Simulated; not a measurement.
# Y2Cl2Mo2O8, a composed functional: a self-consistent calculation at fixed positions

Program: an electronic-structure code (development build), plane waves with its own PAW datasets. The cell is strained, with displaced atoms. It was generated, and needn't be a real material.

## Input

Lengths are in Å, energies in eV and positions fractional. Keys for the starting density, mixing and convergence are left out.

```yaml
crystal:
  lattice:
    - [5.061376, 3.5873, -0.00036]
    - [5.065107, -3.592576, 0.006142]
    - [1.991053, 0.004837, -6.468527]
  atoms:
    - { symbol: "Y", position: [0.228026, 0.23187, 0.88119] }
    - { symbol: "Y", position: [0.771387, 0.795544, 0.088502] }
    - { symbol: Cl, position: [0.019191, 0.012208, 0.238126] }
    - { symbol: Cl, position: [0.970487, 0.007074, 0.761997] }
    - { symbol: Mo, position: [0.353262, 0.374712, 0.269955] }
    - { symbol: Mo, position: [0.651519, 0.638607, 0.733179] }
    - { symbol: O, position: [0.3093, 0.288062, 0.530126] }
    - { symbol: O, position: [0.706222, 0.701647, 0.465667] }
    - { symbol: O, position: [0.465991, 0.460379, 0.802334] }
    - { symbol: O, position: [0.549595, 0.551728, 0.207943] }
    - { symbol: O, position: [0.509744, 0.886685, 0.851498] }
    - { symbol: O, position: [0.096423, 0.488734, 0.168703] }
    - { symbol: O, position: [0.483523, 0.099844, 0.169952] }
    - { symbol: O, position: [0.888951, 0.485873, 0.856329] }
kpoints:
  mp_grid: { grid: [3, 3, 3], shift: [0.0, 0.5, 0.5] }
magnetization:
  spin_polarized: false
scf:
  occupations: { method: fermi_dirac }
  lower_state_search: "off"
hamiltonian:
  pseudopotentials: { kind: paw }
  xc: { exchange: { pbe: 0.42, rpw86: 0.58 }, correlation: lyp }
basis:
  ecutwfc: 420
```

## Result

- Free energy: -24463.2343 eV per cell, -1747.3739 eV per atom (its zero depends on the PAW datasets)
- Energy extrapolated to zero smearing: -24463.2343 eV per cell
- Valence electrons: 112
- k-points at the start of the run: 14
- Spin: not polarised

Electrons near each atom are the smooth valence density's integral over a sphere (radii in Å: Y 1.40, Cl 1.28, Mo 1.40, O 0.95). The spheres may overlap, only waves up to 11 Å⁻¹ are summed, and the values aren't ionic charges.

| Atom | Electrons |
|---|---|
| Y 1 | 8.88 |
| Y 2 | 8.91 |
| Cl 3 | 6.26 |
| Cl 4 | 6.29 |
| Mo 5 | 14.32 |
| Mo 6 | 14.55 |
| O 7 | 5.83 |
| O 8 | 5.75 |
| O 9 | 5.78 |
| O 10 | 5.72 |
| O 11 | 5.82 |
| O 12 | 5.80 |
| O 13 | 5.74 |
| O 14 | 5.85 |

Long-wave Fourier components of the smooth valence density, as its integral over the cell times exp(-iG·r), in electrons:

| h k l | d, Å | Re | Im |
|---|---|---|---|
| 0 0 1 | 6.470 | 16.8 | 0.08 |
| 0 1 0 | 5.771 | -16.2 | -0.57 |
| 1 0 0 | 5.763 | -16.1 | 1.51 |
| 1 1 0 | 4.840 | -24.9 | -1.22 |
| 1 0 1 | 4.738 | -7.42 | 1.54 |
| 0 1 1 | 4.734 | -3.64 | 0.99 |
| 1 1 1 | 4.573 | 16.7 | -1.08 |
| 0 1 -1 | 3.977 | 9.29 | 0.77 |
| 1 0 -1 | 3.970 | 12.5 | 1.42 |
| 1 -1 0 | 3.590 | 42.9 | 1.86 |
| 1 1 -1 | 3.423 | -26.6 | -0.94 |
| 0 0 2 | 3.235 | -26.9 | 2.72 |
| 1 1 2 | 3.151 | -5.56 | 0.86 |
| 1 -1 1 | 3.142 | -6.01 | 2.90 |

This state isn't known to be the ground state.
